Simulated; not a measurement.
# Si2Ca2, PBE: a self-consistent calculation at fixed positions

Program: an electronic-structure code (development build), plane waves with its own PAW datasets. The cell is a known structure type with other elements put in, at an estimated volume. It was generated, and needn't be a real material.

## Input

Lengths are in Å, energies in eV and positions fractional. Keys for the starting density, mixing and convergence are left out.

```yaml
crystal:
  lattice:
    - [4.667093, 0.0, 0.0]
    - [2.333547, -5.486691, 0.0]
    - [0.0, 0.0, -4.087003]
  atoms:
    - { symbol: Si, position: [0.425, 0.15, 0.75] }
    - { symbol: Si, position: [0.575, 0.85, 0.25] }
    - { symbol: Ca, position: [0.132, 0.736, 0.75] }
    - { symbol: Ca, position: [0.868, 0.264, 0.25] }
kpoints:
  mp_grid: { grid: [4, 4, 5], shift: [0.0, 0.0, 0.5] }
magnetization:
  spin_polarized: false
scf:
  occupations: { method: fermi_dirac, width: 0.1073 }
  lower_state_search: "off"
hamiltonian:
  pseudopotentials: { kind: paw }
  xc: pbe
basis:
  ecutwfc: 420
```

## Result

- Free energy: -4907.3389 eV per cell, -1226.8347 eV per atom (its zero depends on the PAW datasets)
- Energy extrapolated to zero smearing: -4907.3062 eV per cell
- Valence electrons: 28
- k-points at the start of the run: 21
- Spin: not polarised

Electrons near each atom are the smooth valence density's integral over a sphere (radii in Å: Si 1.40, Ca 1.40). The spheres may overlap, only waves up to 11 Å⁻¹ are summed, and the values aren't ionic charges.

| Atom | Electrons |
|---|---|
| Si 1 | 3.15 |
| Si 2 | 3.15 |
| Ca 3 | 8.42 |
| Ca 4 | 8.42 |

Long-wave Fourier components of the smooth valence density, as its integral over the cell times exp(-iG·r), in electrons:

| h k l | d, Å | Re | Im |
|---|---|---|---|
| 0 1 0 | 5.487 | 1.93 | 0.00 |
| 1 0 0 | 4.295 | 5.79 | 0.00 |
| 1 1 0 | 4.295 | 5.79 | 0.00 |
| 0 1 1 | 3.278 | -9.56 | 0.00 |
| 0 1 -1 | 3.278 | 9.56 | 0.00 |
| 1 0 1 | 2.961 | 9.12 | 0.00 |
| 1 0 -1 | 2.961 | -9.12 | 0.00 |
| 1 1 1 | 2.961 | -9.12 | 0.00 |
| 1 1 -1 | 2.961 | 9.12 | 0.00 |
| 1 2 0 | 2.879 | -8.85 | 0.00 |
| 1 -1 0 | 2.879 | -8.85 | 0.00 |
| 0 2 0 | 2.743 | -10.8 | 0.00 |
| 1 2 1 | 2.354 | -5.98 | 0.00 |
| 1 2 -1 | 2.354 | 5.98 | 0.00 |

This state isn't known to be the ground state.
